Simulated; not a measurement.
# Ba4Sb4Eu2, PBE: a self-consistent calculation at fixed positions

Program: an electronic-structure code (development build), plane waves with its own PAW datasets. The cell is a known structure type with other elements put in, at an estimated volume. It was generated, and needn't be a real material.

## Input

Lengths are in Å, energies in eV and positions fractional. Keys for the starting density, mixing and convergence are left out.

```yaml
crystal:
  lattice:
    - [5.19137271, 0.0, 0.0]
    - [-5.19137271, 8.99172163, 0.0]
    - [0.0, 0.0, 8.5406094]
  atoms:
    - { symbol: Ba, position: [0.3333, 0.33335, 0.6308] }
    - { symbol: Ba, position: [0.3333, 0.83335, 0.6308] }
    - { symbol: Ba, position: [0.6667, 0.16665, 0.3692] }
    - { symbol: Ba, position: [0.6667, 0.66665, 0.3692] }
    - { symbol: Sb, position: [0.6667, 0.16665, 0.7471] }
    - { symbol: Sb, position: [0.6667, 0.66665, 0.7471] }
    - { symbol: Sb, position: [0.3333, 0.33335, 0.2529] }
    - { symbol: Sb, position: [0.3333, 0.83335, 0.2529] }
    - { symbol: Eu, position: [0.0, 0.0, 0.0] }
    - { symbol: Eu, position: [0.0, 0.5, 0.0] }
kpoints:
  mp_grid: { grid: [4, 2, 2], shift: [0.0, 0.0, 0.5] }
magnetization:
  spin_polarized: true
scf:
  occupations: { method: fermi_dirac, width: 0.0666 }
hamiltonian:
  pseudopotentials: { kind: paw }
  xc: pbe
basis:
  ecutwfc: 420
```

## Result

- Free energy: -67276.0692 eV per cell, -6727.6069 eV per atom (its zero depends on the PAW datasets)
- Energy extrapolated to zero smearing: -67276.0552 eV per cell
- Valence electrons: 134
- k-points at the start of the run: 8
- Spin: collinear
- Total spin moment of the cell: about 14.0 μB

Electrons near each atom are the smooth valence density's integral over a sphere (radii in Å: Ba 1.40, Sb 1.40, Eu 1.40). The spheres may overlap, only waves up to 11 Å⁻¹ are summed, and the values aren't ionic charges. The spin moments are the program's own, from other spheres that don't overlap.

| Atom | Electrons | Spin moment, μB |
|---|---|---|
| Ba 1 | 7.48 | 0.00 |
| Ba 2 | 7.48 | 0.00 |
| Ba 3 | 7.48 | 0.00 |
| Ba 4 | 7.48 | 0.00 |
| Sb 5 | 13.29 | -0.03 |
| Sb 6 | 13.29 | -0.03 |
| Sb 7 | 13.29 | -0.03 |
| Sb 8 | 13.29 | -0.03 |
| Eu 9 | 14.70 | 6.95 |
| Eu 10 | 14.70 | 6.95 |

Long-wave Fourier components of the smooth valence density, as its integral over the cell times exp(-iG·r), in electrons:

| h k l | d, Å | Re | Im |
|---|---|---|---|
| 0 0 1 | 8.541 | 6.84 | 0.00 |
| 0 2 0 | 4.496 | -9.85 | 0.00 |
| 1 0 0 | 4.496 | -9.85 | 0.00 |
| 1 -2 0 | 4.496 | -9.89 | 0.00 |
| 0 0 2 | 4.270 | -22.9 | 0.00 |
| 0 2 1 | 3.978 | 56.3 | 0.00 |
| 0 2 -1 | 3.978 | 6.29 | 0.00 |
| 1 0 1 | 3.978 | 6.29 | 0.00 |
| 1 0 -1 | 3.978 | 56.3 | 0.00 |
| 1 -2 1 | 3.978 | 56.3 | 0.00 |
| 1 -2 -1 | 3.978 | 6.30 | 0.00 |
| 0 2 2 | 3.096 | 50.0 | 0.00 |
| 0 2 -2 | 3.096 | 27.3 | 0.00 |
| 1 0 2 | 3.096 | 27.3 | 0.00 |

This state isn't known to be the ground state.
